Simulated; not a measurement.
# Br6C2H2, PBE: a self-consistent calculation at fixed positions

Program: an electronic-structure code (development build), plane waves with its own PAW datasets. The cell is strained, with displaced atoms. It was generated, and needn't be a real material.

## Input

Lengths are in Å, energies in eV and positions fractional. Keys for the starting density, mixing and convergence are left out.

```yaml
crystal:
  lattice:
    - [6.192485, -0.000427, 0.012735]
    - [-3.096612, 5.350189, -0.019965]
    - [0.014428, -0.017788, 7.015886]
  atoms:
    - { symbol: Br, position: [0.71589, 0.646544, 0.992432] }
    - { symbol: Br, position: [0.045964, 0.697387, 0.48959] }
    - { symbol: Br, position: [0.354647, 0.028505, 0.012309] }
    - { symbol: Br, position: [0.298106, 0.361559, 0.509146] }
    - { symbol: Br, position: [0.944941, 0.319012, 0.023047] }
    - { symbol: Br, position: [0.637647, 0.94645, 0.487208] }
    - { symbol: C, position: [0.663538, 0.319981, 0.094924] }
    - { symbol: C, position: [0.331436, 0.678684, 0.595289] }
    - { symbol: H, position: [0.684191, 0.342154, 0.219566] }
    - { symbol: H, position: [0.332542, 0.675662, 0.730042] }
kpoints:
  mp_grid: { grid: [4, 4, 3], shift: [0.5, 0.5, 0.5] }
magnetization:
  spin_polarized: false
scf:
  occupations: { method: fermi_dirac }
  lower_state_search: "off"
hamiltonian:
  pseudopotentials: { kind: paw }
  xc: pbe
basis:
  ecutwfc: 420
```

## Result

- Free energy: -17229.9287 eV per cell, -1722.9929 eV per atom (its zero depends on the PAW datasets)
- Energy extrapolated to zero smearing: -17229.9287 eV per cell
- Valence electrons: 52
- k-points at the start of the run: 24
- Spin: not polarised

Electrons near each atom are the smooth valence density's integral over a sphere (radii in Å: Br 1.40, C 1.06, H 0.66). The spheres may overlap, only waves up to 11 Å⁻¹ are summed, and the values aren't ionic charges.

| Atom | Electrons |
|---|---|
| Br 1 | 6.11 |
| Br 2 | 6.13 |
| Br 3 | 6.15 |
| Br 4 | 6.16 |
| Br 5 | 6.34 |
| Br 6 | 6.16 |
| C 7 | 4.34 |
| C 8 | 4.15 |
| H 9 | 1.20 |
| H 10 | 1.08 |

Long-wave Fourier components of the smooth valence density, as its integral over the cell times exp(-iG·r), in electrons:

| h k l | d, Å | Re | Im |
|---|---|---|---|
| 0 0 1 | 7.016 | 0.00 | -1.53 |
| 1 -1 0 | 5.360 | -6.01 | -0.55 |
| 1 0 0 | 5.359 | -3.36 | 0.26 |
| 0 1 0 | 5.350 | -3.99 | 1.20 |
| 1 -1 1 | 4.272 | -4.64 | -7.79 |
| 0 1 -1 | 4.265 | 4.31 | -7.49 |
| 1 0 1 | 4.261 | 4.57 | 8.28 |
| 1 0 -1 | 4.257 | -3.92 | 9.42 |
| 1 -1 -1 | 4.247 | 2.64 | -10.4 |
| 0 1 1 | 4.244 | -4.43 | -8.55 |
| 0 0 2 | 3.508 | 21.5 | -6.11 |
| 2 -1 0 | 3.096 | -0.97 | -0.50 |
| 1 -2 0 | 3.091 | -3.25 | -0.16 |
| 1 1 0 | 3.091 | -2.87 | -0.39 |

This state isn't known to be the ground state.
